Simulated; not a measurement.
# CsNbO3, PBE with spin-orbit coupling: a self-consistent calculation at fixed positions

Program: an electronic-structure code (development build), plane waves with its own PAW datasets. The cell is a known structure type with other elements put in, at an estimated volume. It was generated, and needn't be a real material.

## Input

Lengths are in Å, energies in eV and positions fractional. Keys for the starting density, mixing and convergence are left out.

```yaml
crystal:
  lattice:
    - [4.0434, 0.0, 0.0]
    - [0.0, 4.0434, 0.0]
    - [0.0, 0.0, 4.35251]
  atoms:
    - { symbol: Cs, position: [0.0, 0.0, 0.0] }
    - { symbol: Nb, position: [0.5, 0.5, 0.5251], spin: 1, spin_axis: [0.0, 0.0, 1.0] }
    - { symbol: O, position: [0.5, 0.5, 0.9509] }
    - { symbol: O, position: [0.5, 0.0, 0.4742] }
    - { symbol: O, position: [0.0, 0.5, 0.4742] }
kpoints:
  mp_grid: { grid: [5, 5, 4], shift: [0.0, 0.0, 0.5] }
magnetization:
  noncollinear: true
  spin_orbit: true
scf:
  occupations: { method: fermi_dirac }
hamiltonian:
  pseudopotentials: { kind: paw_fr }
  xc: pbe
basis:
  ecutwfc: 420
```

## Result

- Free energy: -11934.6158 eV per cell, -2386.9232 eV per atom (its zero depends on the PAW datasets)
- Energy extrapolated to zero smearing: -11934.6158 eV per cell
- Valence electrons: 40
- k-points at the start of the run: 14
- Spin: spinor wavefunctions, with every site's spin moment under 0.01 μB

Electrons near each atom are the smooth valence density's integral over a sphere (radii in Å: Cs 1.40, Nb 1.40, O 0.95). The spheres may overlap, only waves up to 11 Å⁻¹ are summed, and the values aren't ionic charges.

| Atom | Electrons |
|---|---|
| Cs 1 | 6.84 |
| Nb 2 | 11.82 |
| O 3 | 5.71 |
| O 4 | 5.72 |
| O 5 | 5.72 |

Long-wave Fourier components of the smooth valence density, as the integral over the cell of the density times exp(-iG·r), in electrons:

| h k l | d, Å | Re | Im |
|---|---|---|---|
| 0 0 1 | 4.353 | -9.07 | 1.37 |
| 0 1 0 | 4.043 | -8.85 | 0.00 |
| 1 0 0 | 4.043 | -8.85 | 0.00 |
| 0 1 1 | 2.962 | 5.12 | -2.44 |
| 0 1 -1 | 2.962 | 5.12 | 2.44 |
| 1 0 1 | 2.962 | 5.12 | -2.44 |
| 1 0 -1 | 2.962 | 5.12 | 2.44 |
| 1 1 0 | 2.859 | 4.58 | 0.00 |
| 1 -1 0 | 2.859 | 4.58 | 0.00 |
| 1 1 1 | 2.390 | 7.61 | 3.19 |
| 1 1 -1 | 2.390 | 7.61 | -3.19 |
| 1 -1 1 | 2.390 | 7.61 | 3.19 |
| 1 -1 -1 | 2.390 | 7.61 | -3.19 |
| 0 0 2 | 2.176 | 14.3 | 2.82 |

This state isn't known to be the ground state.
